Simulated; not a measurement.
# Rb4Ag2S8Ta2, r2SCAN: a self-consistent calculation at fixed positions

Program: an electronic-structure code (development build), plane waves with its own PAW datasets. The cell is a slab in vacuum. It was generated, and needn't be a real material.

## Input

Lengths are in Å, energies in eV and positions fractional. Keys for the starting density, mixing and convergence are left out.

```yaml
crystal:
  lattice:
    - [12.392337, 0.0, 0.0]
    - [-1.433838, -5.950972, 0.0]
    - [0.0, 0.0, 22.79665052]
  atoms:
    - { symbol: Rb, position: [0.096518, 0.519284, 0.38391448] }
    - { symbol: Rb, position: [0.379069, 0.170542, 0.38588366] }
    - { symbol: Rb, position: [0.883581, 0.156115, 0.53002984] }
    - { symbol: Rb, position: [0.614043, 0.511731, 0.52484959] }
    - { symbol: Ag, position: [0.760846, 0.833872, 0.37286179] }
    - { symbol: Ag, position: [0.236486, 0.827086, 0.52421567] }
    - { symbol: S, position: [0.130625, 0.071831, 0.47036681] }
    - { symbol: S, position: [0.143051, 0.477853, 0.59338834] }
    - { symbol: S, position: [0.350411, 0.184531, 0.58681948] }
    - { symbol: S, position: [0.355064, 0.592631, 0.47031837] }
    - { symbol: S, position: [0.871519, 0.607878, 0.43066306] }
    - { symbol: S, position: [0.857387, 0.712475, 0.62713821] }
    - { symbol: S, position: [0.628952, 0.002093, 0.61370706] }
    - { symbol: S, position: [0.621061, 0.069107, 0.43206781] }
    - { symbol: Ta, position: [0.742399, 0.306947, 0.38840323] }
    - { symbol: Ta, position: [0.244185, 0.359599, 0.52792657] }
kpoints:
  mp_grid: { grid: [2, 3, 1], shift: [0.0, 0.5, 0.0] }
magnetization:
  spin_polarized: false
scf:
  occupations: { method: cold, width: 0.0459 }
  lower_state_search: "off"
hamiltonian:
  pseudopotentials: { kind: paw }
  xc: r2scan
efield:
  axis: 3
  dipole_correction: true
basis:
  ecutwfc: 500
```

## Result

- Free energy: -55458.6593 eV per cell, -3466.1662 eV per atom (its zero depends on the PAW datasets)
- Energy extrapolated to zero smearing: -55458.6579 eV per cell
- Valence electrons: 148
- k-points at the start of the run: 4
- Spin: not polarised

Electrons near each atom are the smooth valence density's integral over a sphere (radii in Å: Rb 1.40, Ag 1.40, S 1.32, Ta 1.40). The spheres may overlap, only waves up to 11 Å⁻¹ are summed, and the values aren't ionic charges.

| Atom | Electrons |
|---|---|
| Rb 1 | 7.45 |
| Rb 2 | 7.45 |
| Rb 3 | 7.44 |
| Rb 4 | 7.44 |
| Ag 5 | 17.96 |
| Ag 6 | 18.03 |
| S 7 | 5.39 |
| S 8 | 5.41 |
| S 9 | 5.28 |
| S 10 | 5.54 |
| S 11 | 5.36 |
| S 12 | 4.81 |
| S 13 | 4.82 |
| S 14 | 5.57 |
| Ta 15 | 11.30 |
| Ta 16 | 11.65 |

Long-wave Fourier components of the smooth valence density, as the integral over the cell of the density times exp(-iG·r), in electrons:

| h k l | d, Å | Re | Im |
|---|---|---|---|
| 0 0 1 | 22.797 | -126 | -17.6 |
| 1 0 0 | 12.048 | 3.43 | -0.25 |
| 0 0 2 | 11.398 | 72.0 | 22.7 |
| 1 0 1 | 10.652 | 15.4 | 7.14 |
| 1 0 -1 | 10.652 | -20.7 | 8.07 |
| 1 0 2 | 8.280 | -27.0 | -23.6 |
| 1 0 -2 | 8.280 | 28.9 | -24.9 |
| 0 0 3 | 7.599 | -15.6 | -11.0 |
| 1 0 3 | 6.427 | 26.9 | 37.9 |
| 1 0 -3 | 6.427 | -26.0 | 38.6 |
| 2 0 0 | 6.024 | -55.7 | -2.26 |
| 0 1 0 | 5.951 | 1.24 | 2.06 |
| 1 -1 0 | 5.914 | -0.92 | -0.03 |
| 2 0 1 | 5.824 | 48.8 | 13.6 |

This state isn't known to be the ground state.
